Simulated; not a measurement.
# F6FeI, r2SCAN +U: a self-consistent calculation at fixed positions

Program: an electronic-structure code (development build), plane waves with its own PAW datasets. The cell is a known structure type with other elements put in, at an estimated volume. It was generated, and needn't be a real material.

## Input

Lengths are in Å, energies in eV and positions fractional. Keys for the starting density, mixing and convergence are left out.

```yaml
crystal:
  lattice:
    - [5.53757754, 0.0, 0.0]
    - [-2.76878927, 4.79568899, 0.0]
    - [-2.76878927, 1.59856266, 4.92568057]
  atoms:
    - { symbol: F, position: [0.421, 0.981, 0.249] }
    - { symbol: F, position: [0.019, 0.191, 0.249] }
    - { symbol: F, position: [0.809, 0.579, 0.249] }
    - { symbol: F, position: [0.579, 0.019, 0.751] }
    - { symbol: F, position: [0.981, 0.809, 0.751] }
    - { symbol: F, position: [0.191, 0.421, 0.751] }
    - { symbol: Fe, position: [0.5, 0.5, 0.5], spin: 4.0 }
    - { symbol: I, position: [0.0, 0.0, 0.0] }
kpoints:
  mp_grid: { grid: [4, 4, 4], shift: [0.0, 0.0, 0.5] }
magnetization:
  spin_polarized: true
scf:
  occupations: { method: fermi_dirac, width: 0.0241 }
hamiltonian:
  pseudopotentials: { kind: paw }
  xc: r2scan
  hubbard:
    projectors: all-electron-ortho-atomic
    sites: [{ species: Fe, l: d, u_eff: 6.62 }]
basis:
  ecutwfc: 500
```

## Result

- Free energy: -16864.2367 eV per cell, -2108.0296 eV per atom (its zero depends on the PAW datasets)
- Energy extrapolated to zero smearing: -16864.2355 eV per cell
- Valence electrons: 75
- k-points at the start of the run: 32 (the crystal's symmetry wasn't imposed)
- Spin: collinear
- Total spin moment of the cell: about 5.0 μB

Electrons near each atom are the smooth valence density's integral over a sphere (radii in Å: F 0.96, Fe 1.40, I 1.40). The spheres may overlap, only waves up to 11 Å⁻¹ are summed, and the values aren't ionic charges. The spin moments are the program's own, from other spheres that don't overlap.

| Atom | Electrons | Spin moment, μB |
|---|---|---|
| F 1 | 6.66 | 0.04 |
| F 2 | 6.66 | 0.04 |
| F 3 | 6.66 | 0.05 |
| F 4 | 6.66 | 0.04 |
| F 5 | 6.66 | 0.04 |
| F 6 | 6.66 | 0.05 |
| Fe 7 | 14.33 | 3.89 |
| I 8 | 14.85 | 0.17 |

Eigenvalues of the Hubbard occupation matrices (spin up; spin down):

- Fe 7 3d: 1.00 1.00 1.00 1.00 1.00; 0.00 0.00 0.02 0.02 1.00

Long-wave Fourier components of the smooth valence density, as its integral over the cell times exp(-iG·r), in electrons:

| h k l | d, Å | Re | Im |
|---|---|---|---|
| 0 0 1 | 4.926 | -0.06 | 0.00 |
| 0 1 0 | 4.561 | 5.58 | 0.00 |
| 1 -1 -1 | 4.561 | 5.55 | 0.00 |
| 1 0 0 | 4.561 | 5.59 | 0.00 |
| 0 1 1 | 4.023 | 20.3 | 0.00 |
| 1 -1 0 | 4.023 | 20.4 | 0.00 |
| 1 0 -1 | 4.023 | 20.3 | 0.00 |
| 0 1 -1 | 2.927 | 24.2 | 0.00 |
| 1 -1 -2 | 2.927 | 24.3 | 0.00 |
| 1 0 1 | 2.927 | 24.2 | 0.00 |
| 1 -2 -1 | 2.769 | 6.07 | 0.00 |
| 1 1 0 | 2.769 | 5.96 | 0.00 |
| 2 -1 -1 | 2.769 | 6.08 | 0.00 |
| 0 1 2 | 2.516 | -6.41 | 0.00 |

This state isn't known to be the ground state.
